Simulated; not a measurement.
# Mg2Na2O6C2, a composed functional: a self-consistent calculation at fixed positions

Program: an electronic-structure code (development build), plane waves with its own PAW datasets. The cell is a known structure type with other elements put in, at an estimated volume, with no exact symmetry. It was generated, and needn't be a real material.

## Input

Lengths are in Å, energies in eV and positions fractional. Keys for the starting density, mixing and convergence are left out.

```yaml
crystal:
  lattice:
    - [5.08344906, -0.08626632, -0.11121158]
    - [2.61744502, -4.46489918, -0.08852997]
    - [1.06504731, -0.05679476, -5.54717249]
  atoms:
    - { symbol: Mg, position: [0.985932, 0.004513, 0.002059] }
    - { symbol: Mg, position: [0.986622, 0.011774, 0.501556] }
    - { symbol: Na, position: [0.304794, 0.353356, 0.770292] }
    - { symbol: Na, position: [0.703678, 0.678627, 0.231774] }
    - { symbol: O, position: [0.840491, 0.800666, 0.780333] }
    - { symbol: O, position: [0.364489, 0.794857, 0.711349] }
    - { symbol: O, position: [0.178586, 0.174072, 0.215716] }
    - { symbol: O, position: [0.617654, 0.159299, 0.295836] }
    - { symbol: O, position: [0.852048, 0.322058, 0.751902] }
    - { symbol: O, position: [0.197954, 0.616222, 0.260399] }
    - { symbol: C, position: [0.673849, 0.652399, 0.731552] }
    - { symbol: C, position: [0.346823, 0.355067, 0.239003] }
kpoints:
  mp_grid: { grid: [4, 4, 3], shift: [0.0, 0.5, 0.0] }
magnetization:
  spin_polarized: false
scf:
  occupations: { method: fermi_dirac }
  lower_state_search: "off"
hamiltonian:
  pseudopotentials: { kind: paw }
  xc: { exchange: b88, correlation: lyp }
basis:
  ecutwfc: 420
```

## Result

- Free energy: -10753.4842 eV per cell, -896.1237 eV per atom (its zero depends on the PAW datasets)
- Energy extrapolated to zero smearing: -10753.3947 eV per cell
- Valence electrons: 82
- k-points at the start of the run: 24
- Spin: not polarised

Electrons near each atom are the smooth valence density's integral over a sphere (radii in Å: Mg 1.40, Na 1.40, O 0.95, C 1.06). The spheres may overlap, only waves up to 11 Å⁻¹ are summed, and the values aren't ionic charges.

| Atom | Electrons |
|---|---|
| Mg 1 | 9.54 |
| Mg 2 | 9.60 |
| Na 3 | 8.41 |
| Na 4 | 8.39 |
| O 5 | 5.80 |
| O 6 | 5.89 |
| O 7 | 5.74 |
| O 8 | 6.01 |
| O 9 | 5.85 |
| O 10 | 6.19 |
| C 11 | 4.67 |
| C 12 | 5.82 |

Long-wave Fourier components of the smooth valence density, as its integral over the cell times exp(-iG·r), in electrons:

| h k l | d, Å | Re | Im |
|---|---|---|---|
| 0 0 1 | 5.522 | 0.80 | 0.20 |
| 0 1 0 | 4.420 | 7.28 | -0.28 |
| 1 1 0 | 4.390 | 6.02 | 2.65 |
| 1 0 0 | 4.276 | 11.2 | 0.32 |
| 1 1 1 | 3.811 | 0.73 | 3.32 |
| 1 0 1 | 3.707 | 1.03 | 1.76 |
| 0 1 1 | 3.474 | -2.54 | -2.04 |
| 0 1 -1 | 3.428 | 0.68 | 1.13 |
| 1 1 -1 | 3.154 | -6.10 | -2.54 |
| 1 0 -1 | 3.128 | 2.45 | -2.41 |
| 0 0 2 | 2.761 | -26.0 | -0.14 |
| 1 1 2 | 2.570 | 11.8 | -1.18 |
| 1 2 0 | 2.569 | 20.5 | -3.39 |
| 1 0 2 | 2.528 | 13.8 | 1.94 |

This state isn't known to be the ground state.
